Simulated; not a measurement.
# Rb2O4, PBE: a self-consistent calculation at fixed positions

Program: an electronic-structure code (development build), plane waves with its own PAW datasets. The cell is strained, with displaced atoms. It was generated, and needn't be a real material.

## Input

Lengths are in Å, energies in eV and positions fractional. Keys for the starting density, mixing and convergence are left out.

```yaml
crystal:
  lattice:
    - [-2.021782, 2.137867, 3.595028]
    - [4.308459, 0.0184, 0.148793]
    - [2.058581, 6.360755, -3.540915]
  atoms:
    - { symbol: Rb, position: [0.003872, 0.98153, 0.007547] }
    - { symbol: Rb, position: [0.507569, 0.018714, 0.497966] }
    - { symbol: O, position: [0.11546, 0.395685, 0.29961] }
    - { symbol: O, position: [0.604926, 0.417665, 0.781118] }
    - { symbol: O, position: [0.390704, 0.58459, 0.205185] }
    - { symbol: O, position: [0.886153, 0.594067, 0.70535] }
kpoints:
  mp_grid: { grid: [4, 5, 3], shift: [0.5, 0.0, 0.0] }
magnetization:
  spin_polarized: false
scf:
  occupations: { method: fermi_dirac }
  lower_state_search: "off"
hamiltonian:
  pseudopotentials: { kind: paw }
  xc: pbe
basis:
  ecutwfc: 420
```

## Result

- Free energy: -8799.3868 eV per cell, -1466.5645 eV per atom (its zero depends on the PAW datasets)
- Energy extrapolated to zero smearing: -8799.2108 eV per cell
- Valence electrons: 42
- k-points at the start of the run: 30
- Spin: not polarised

Electrons near each atom are the smooth valence density's integral over a sphere (radii in Å: Rb 1.40, O 0.95). The spheres may overlap, only waves up to 11 Å⁻¹ are summed, and the values aren't ionic charges.

| Atom | Electrons |
|---|---|
| Rb 1 | 7.45 |
| Rb 2 | 7.45 |
| O 3 | 5.70 |
| O 4 | 5.77 |
| O 5 | 5.70 |
| O 6 | 5.77 |

Long-wave Fourier components of the smooth valence density, as the integral over the cell of the density times exp(-iG·r), in electrons:

| h k l | d, Å | Re | Im |
|---|---|---|---|
| 0 0 1 | 7.306 | -0.66 | -0.32 |
| 1 0 0 | 4.245 | -0.31 | -0.06 |
| 0 1 0 | 3.821 | -5.88 | -0.21 |
| 0 1 1 | 3.785 | -0.38 | 1.01 |
| 1 0 1 | 3.691 | -5.49 | -0.82 |
| 0 0 2 | 3.653 | -6.25 | -0.85 |
| 1 -1 0 | 3.651 | 1.32 | -0.91 |
| 1 0 -1 | 3.649 | 18.0 | -0.27 |
| 1 -1 -1 | 3.600 | -5.98 | 0.17 |
| 0 1 -1 | 3.091 | 0.89 | 1.92 |
| 0 1 2 | 3.035 | 25.9 | 0.40 |
| 1 -1 1 | 3.011 | 25.5 | -0.34 |
| 1 -1 -2 | 2.926 | -0.17 | 0.01 |
| 1 0 2 | 2.787 | 1.20 | 0.05 |

This state isn't known to be the ground state.
